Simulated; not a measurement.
# N8, r2SCAN: a self-consistent calculation at fixed positions

Program: an electronic-structure code (development build), plane waves with its own PAW datasets. The cell matches entry 9008571 of the Crystallography Open Database, at 1.000 times its volume per atom.

## Input

Lengths are in Å, energies in eV and positions fractional. Keys for the starting density, mixing and convergence are left out.

```yaml
crystal:
  lattice:
    - [5.644, 0.0, 0.0]
    - [0.0, 5.644, 0.0]
    - [0.0, 0.0, 5.644]
  atoms:
    - { symbol: "N", position: [0.054, 0.054, 0.054] }
    - { symbol: "N", position: [0.446, 0.946, 0.554] }
    - { symbol: "N", position: [0.554, 0.446, 0.946] }
    - { symbol: "N", position: [0.946, 0.554, 0.446] }
    - { symbol: "N", position: [0.946, 0.946, 0.946] }
    - { symbol: "N", position: [0.554, 0.054, 0.446] }
    - { symbol: "N", position: [0.446, 0.554, 0.054] }
    - { symbol: "N", position: [0.054, 0.446, 0.554] }
kpoints:
  mp_grid: { grid: [3, 3, 3], shift: [0.0, 0.0, 0.0] }
magnetization:
  spin_polarized: false
scf:
  occupations: { method: fermi_dirac, width: 0.0228 }
  lower_state_search: "off"
hamiltonian:
  pseudopotentials: { kind: paw }
  xc: r2scan
basis:
  ecutwfc: 500
```

## Result

- Free energy: -3078.1672 eV per cell, -384.7709 eV per atom (its zero depends on the PAW datasets)
- Energy extrapolated to zero smearing: -3078.1672 eV per cell
- Valence electrons: 40
- k-points at the start of the run: 4
- Spin: not polarised

Electrons near each atom are the smooth valence density's integral over a sphere (radii in Å: N 1.02). The spheres may overlap, only waves up to 11 Å⁻¹ are summed, and the values aren't ionic charges.

| Atom | Electrons |
|---|---|
| N 1 | 5.71 |
| N 2 | 5.71 |
| N 3 | 5.71 |
| N 4 | 5.71 |
| N 5 | 5.71 |
| N 6 | 5.71 |
| N 7 | 5.71 |
| N 8 | 5.71 |

Long-wave Fourier components of the smooth valence density, as its integral over the cell times exp(-iG·r), in electrons:

| h k l | d, Å | Re | Im |
|---|---|---|---|
| 1 1 1 | 3.259 | 23.0 | 0.00 |
| 1 1 -1 | 3.259 | 23.0 | 0.00 |
| 1 -1 1 | 3.259 | 23.0 | 0.00 |
| 1 -1 -1 | 3.259 | 23.0 | 0.00 |
| 0 0 2 | 2.822 | 18.9 | 0.00 |
| 0 2 0 | 2.822 | 18.9 | 0.00 |
| 2 0 0 | 2.822 | 18.9 | 0.00 |
| 0 2 1 | 2.524 | -4.98 | 0.00 |
| 0 2 -1 | 2.524 | 4.98 | 0.00 |
| 1 0 2 | 2.524 | -4.98 | 0.00 |
| 1 0 -2 | 2.524 | 4.98 | 0.00 |
| 2 1 0 | 2.524 | -4.98 | 0.00 |
| 2 -1 0 | 2.524 | 4.98 | 0.00 |
| 1 1 2 | 2.304 | -4.11 | 0.00 |

This state isn't known to be the ground state.
